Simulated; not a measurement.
# Tl2Cr4O8, a composed functional: a self-consistent calculation at fixed positions

Program: an electronic-structure code (development build), plane waves with its own PAW datasets. The cell is disordered. It was generated, and needn't be a real material.

## Input

Lengths are in Å, energies in eV and positions fractional. Keys for the starting density, mixing and convergence are left out.

```yaml
crystal:
  lattice:
    - [5.548905, -0.557694, -0.025944]
    - [0.451676, 6.569769, 0.002396]
    - [0.343202, 0.989234, 5.262111]
  atoms:
    - { symbol: Tl, position: [0.218818, 0.796244, 0.245949] }
    - { symbol: Tl, position: [0.918967, 0.936585, 0.647338] }
    - { symbol: Cr, position: [0.81785, 0.301374, 0.866762] }
    - { symbol: Cr, position: [0.623082, 0.527575, 0.232561] }
    - { symbol: Cr, position: [0.090081, 0.320448, 0.306408] }
    - { symbol: Cr, position: [0.233674, 0.59516, 0.8048] }
    - { symbol: O, position: [0.647368, 0.63677, 0.682076] }
    - { symbol: O, position: [0.818772, 0.859507, 0.100671] }
    - { symbol: O, position: [0.537787, 0.932531, 0.932121] }
    - { symbol: O, position: [0.926235, 0.57332, 0.517651] }
    - { symbol: O, position: [0.491287, 0.887147, 0.599861] }
    - { symbol: O, position: [0.64022, 0.203817, 0.512997] }
    - { symbol: O, position: [0.424754, 0.10658, 0.307168] }
    - { symbol: O, position: [0.401928, 0.281039, 0.993703] }
kpoints:
  mp_grid: { grid: [3, 3, 4], shift: [0.0, 0.0, 0.5] }
magnetization:
  spin_polarized: false
scf:
  occupations: { method: fermi_dirac }
  lower_state_search: "off"
hamiltonian:
  pseudopotentials: { kind: paw }
  xc: { exchange: rpbe, correlation: pbe }
basis:
  ecutwfc: 420
```

## Result

- Free energy: -40969.4912 eV per cell, -2926.3922 eV per atom (its zero depends on the PAW datasets)
- Energy extrapolated to zero smearing: -40969.1228 eV per cell
- Valence electrons: 130
- k-points at the start of the run: 18
- Spin: not polarised

Electrons near each atom are the smooth valence density's integral over a sphere (radii in Å: Tl 1.40, Cr 1.40, O 0.95). The spheres may overlap, only waves up to 11 Å⁻¹ are summed, and the values aren't ionic charges.

| Atom | Electrons |
|---|---|
| Tl 1 | 11.30 |
| Tl 2 | 11.30 |
| Cr 3 | 12.75 |
| Cr 4 | 12.70 |
| Cr 5 | 12.78 |
| Cr 6 | 12.83 |
| O 7 | 5.41 |
| O 8 | 5.42 |
| O 9 | 5.34 |
| O 10 | 5.48 |
| O 11 | 5.36 |
| O 12 | 5.40 |
| O 13 | 5.35 |
| O 14 | 5.37 |

Long-wave Fourier components of the smooth valence density, as its integral over the cell times exp(-iG·r), in electrons:

| h k l | d, Å | Re | Im |
|---|---|---|---|
| 0 1 0 | 6.462 | -9.61 | 3.49 |
| 1 0 0 | 5.568 | -0.62 | 7.12 |
| 0 0 1 | 5.263 | -1.21 | -1.71 |
| 0 1 1 | 4.524 | -10.7 | -0.27 |
| 1 -1 0 | 4.304 | -11.0 | 4.02 |
| 1 1 0 | 4.137 | 3.66 | -1.24 |
| 1 0 1 | 3.919 | -17.1 | 1.21 |
| 0 1 -1 | 3.747 | 2.11 | -6.30 |
| 1 0 -1 | 3.737 | 4.23 | -4.76 |
| 1 1 1 | 3.533 | -6.62 | 11.4 |
| 1 -1 -1 | 3.489 | 13.0 | 14.4 |
| 0 2 0 | 3.231 | -4.22 | 9.58 |
| 1 -1 1 | 3.194 | -13.5 | -6.64 |
| 1 1 -1 | 3.030 | 17.4 | -5.26 |

This state isn't known to be the ground state.
